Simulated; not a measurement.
# LaO6N3, a composed functional: a self-consistent calculation at fixed positions

Program: an electronic-structure code (development build), plane waves with its own PAW datasets. The cell is disordered. It was generated, and needn't be a real material.

## Input

Lengths are in Å, energies in eV and positions fractional. Keys for the starting density, mixing and convergence are left out.

```yaml
crystal:
  lattice:
    - [4.481337, -0.023884, -0.425331]
    - [0.226609, 5.272472, -0.107793]
    - [0.780276, -0.159444, 5.949607]
  atoms:
    - { symbol: La, position: [0.428212, 0.657937, 0.314626] }
    - { symbol: O, position: [0.521193, 0.28158, 0.841887] }
    - { symbol: O, position: [0.903546, 0.954747, 0.560493] }
    - { symbol: O, position: [0.641571, 0.886972, 0.832929] }
    - { symbol: O, position: [0.097763, 0.985556, 0.981122] }
    - { symbol: O, position: [0.072863, 0.1712, 0.31754] }
    - { symbol: O, position: [0.230556, 0.652271, 0.81113] }
    - { symbol: "N", position: [0.701548, 0.138147, 0.125606] }
    - { symbol: "N", position: [0.818229, 0.535687, 0.715229] }
    - { symbol: "N", position: [0.014478, 0.379103, 0.992056] }
kpoints:
  mp_grid: { grid: [4, 4, 3], shift: [0.0, 0.5, 0.0] }
magnetization:
  spin_polarized: false
scf:
  occupations: { method: fermi_dirac }
  lower_state_search: "off"
hamiltonian:
  pseudopotentials: { kind: paw }
  xc: { exchange: { slater: 0.28, b88: 0.72 }, correlation: pbesol }
basis:
  ecutwfc: 420
```

## Result

- Free energy: -10706.2033 eV per cell, -1070.6203 eV per atom (its zero depends on the PAW datasets)
- Energy extrapolated to zero smearing: -10706.0591 eV per cell
- Valence electrons: 62
- k-points at the start of the run: 24
- Spin: not polarised

Electrons near each atom are the smooth valence density's integral over a sphere (radii in Å: La 1.40, O 0.95, N 1.02). The spheres may overlap, only waves up to 11 Å⁻¹ are summed, and the values aren't ionic charges.

| Atom | Electrons |
|---|---|
| La 1 | 7.86 |
| O 2 | 5.18 |
| O 3 | 5.20 |
| O 4 | 5.15 |
| O 5 | 5.15 |
| O 6 | 5.24 |
| O 7 | 5.21 |
| N 8 | 4.15 |
| N 9 | 4.11 |
| N 10 | 4.13 |

Long-wave Fourier components of the smooth valence density, as its integral over the cell times exp(-iG·r), in electrons:

| h k l | d, Å | Re | Im |
|---|---|---|---|
| 0 0 1 | 5.993 | 9.30 | 6.47 |
| 0 1 0 | 5.269 | 4.70 | 0.60 |
| 1 0 0 | 4.495 | 4.19 | 1.52 |
| 0 1 -1 | 4.044 | 6.10 | -2.65 |
| 0 1 1 | 3.876 | -4.86 | -7.87 |
| 1 0 1 | 3.663 | -5.94 | -3.12 |
| 1 0 -1 | 3.533 | 3.39 | -0.35 |
| 1 1 0 | 3.491 | 8.71 | 0.49 |
| 1 -1 0 | 3.353 | 2.44 | 8.45 |
| 1 1 1 | 3.018 | -10.3 | -2.95 |
| 1 1 -1 | 3.015 | 7.79 | 5.96 |
| 1 -1 1 | 2.997 | 0.13 | -5.72 |
| 0 0 2 | 2.997 | -4.97 | 10.4 |
| 1 -1 -1 | 2.860 | -14.1 | 1.29 |

This state isn't known to be the ground state.
